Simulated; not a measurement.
# O8Al4Ca2, r2SCAN: a self-consistent calculation at fixed positions

Program: an electronic-structure code (development build), plane waves with its own PAW datasets. The cell is strained, with displaced atoms. It was generated, and needn't be a real material.

## Input

Lengths are in Å, energies in eV and positions fractional. Keys for the starting density, mixing and convergence are left out.

```yaml
crystal:
  lattice:
    - [5.590869, 0.071824, 0.053088]
    - [0.048641, 3.808778, -0.06097]
    - [-1.332463, -0.13006, 6.763328]
  atoms:
    - { symbol: O, position: [0.633708, 0.252865, 0.074782] }
    - { symbol: O, position: [0.359337, 0.770332, 0.933393] }
    - { symbol: O, position: [0.136975, 0.232749, 0.077751] }
    - { symbol: O, position: [0.858717, 0.733353, 0.94054] }
    - { symbol: Al, position: [0.350602, 0.247745, 0.88873] }
    - { symbol: Al, position: [0.66488, 0.770507, 0.12212] }
    - { symbol: Ca, position: [0.716654, 0.255023, 0.423931] }
    - { symbol: Ca, position: [0.258197, 0.741684, 0.560231] }
    - { symbol: O, position: [0.549231, 0.235616, 0.695641] }
    - { symbol: O, position: [0.457402, 0.744869, 0.287201] }
    - { symbol: O, position: [0.060255, 0.252207, 0.690366] }
    - { symbol: O, position: [0.937533, 0.733573, 0.303208] }
    - { symbol: Al, position: [0.840497, 0.2523, 0.866033] }
    - { symbol: Al, position: [0.149077, 0.754322, 0.127915] }
kpoints:
  mp_grid: { grid: [4, 5, 3], shift: [0.0, 0.5, 0.5] }
magnetization:
  spin_polarized: false
scf:
  occupations: { method: fermi_dirac }
  lower_state_search: "off"
hamiltonian:
  pseudopotentials: { kind: paw }
  xc: r2scan
basis:
  ecutwfc: 500
```

## Result

- Free energy: -10378.4424 eV per cell, -741.3173 eV per atom (its zero depends on the PAW datasets)
- Energy extrapolated to zero smearing: -10378.4424 eV per cell
- Valence electrons: 80
- k-points at the start of the run: 31
- Spin: not polarised

Electrons near each atom are the smooth valence density's integral over a sphere (radii in Å: O 0.95, Al 1.40, Ca 1.40). The spheres may overlap, only waves up to 11 Å⁻¹ are summed, and the values aren't ionic charges.

| Atom | Electrons |
|---|---|
| O 1 | 5.97 |
| O 2 | 5.95 |
| O 3 | 5.92 |
| O 4 | 5.97 |
| Al 5 | 4.04 |
| Al 6 | 4.68 |
| Ca 7 | 8.64 |
| Ca 8 | 8.58 |
| O 9 | 5.86 |
| O 10 | 5.89 |
| O 11 | 5.82 |
| O 12 | 5.89 |
| Al 13 | 3.68 |
| Al 14 | 4.04 |

Long-wave Fourier components of the smooth valence density, as its integral over the cell times exp(-iG·r), in electrons:

| h k l | d, Å | Re | Im |
|---|---|---|---|
| 0 0 1 | 6.773 | 3.98 | -1.98 |
| 1 0 0 | 5.495 | -2.48 | 0.23 |
| 1 0 -1 | 4.711 | -5.94 | -0.20 |
| 1 0 1 | 3.929 | 7.40 | 0.76 |
| 0 1 0 | 3.806 | -0.12 | -0.03 |
| 0 0 2 | 3.386 | 4.86 | -1.47 |
| 0 1 -1 | 3.366 | -5.97 | 0.01 |
| 0 1 1 | 3.272 | 7.96 | 1.47 |
| 1 1 0 | 3.157 | 9.60 | -0.21 |
| 1 0 -2 | 3.153 | 9.47 | -0.29 |
| 1 -1 0 | 3.102 | -11.6 | -2.09 |
| 1 1 -1 | 3.019 | -10.1 | -1.52 |
| 1 -1 -1 | 2.905 | 10.2 | 0.15 |
| 2 0 0 | 2.748 | 0.36 | -1.91 |

This state isn't known to be the ground state.
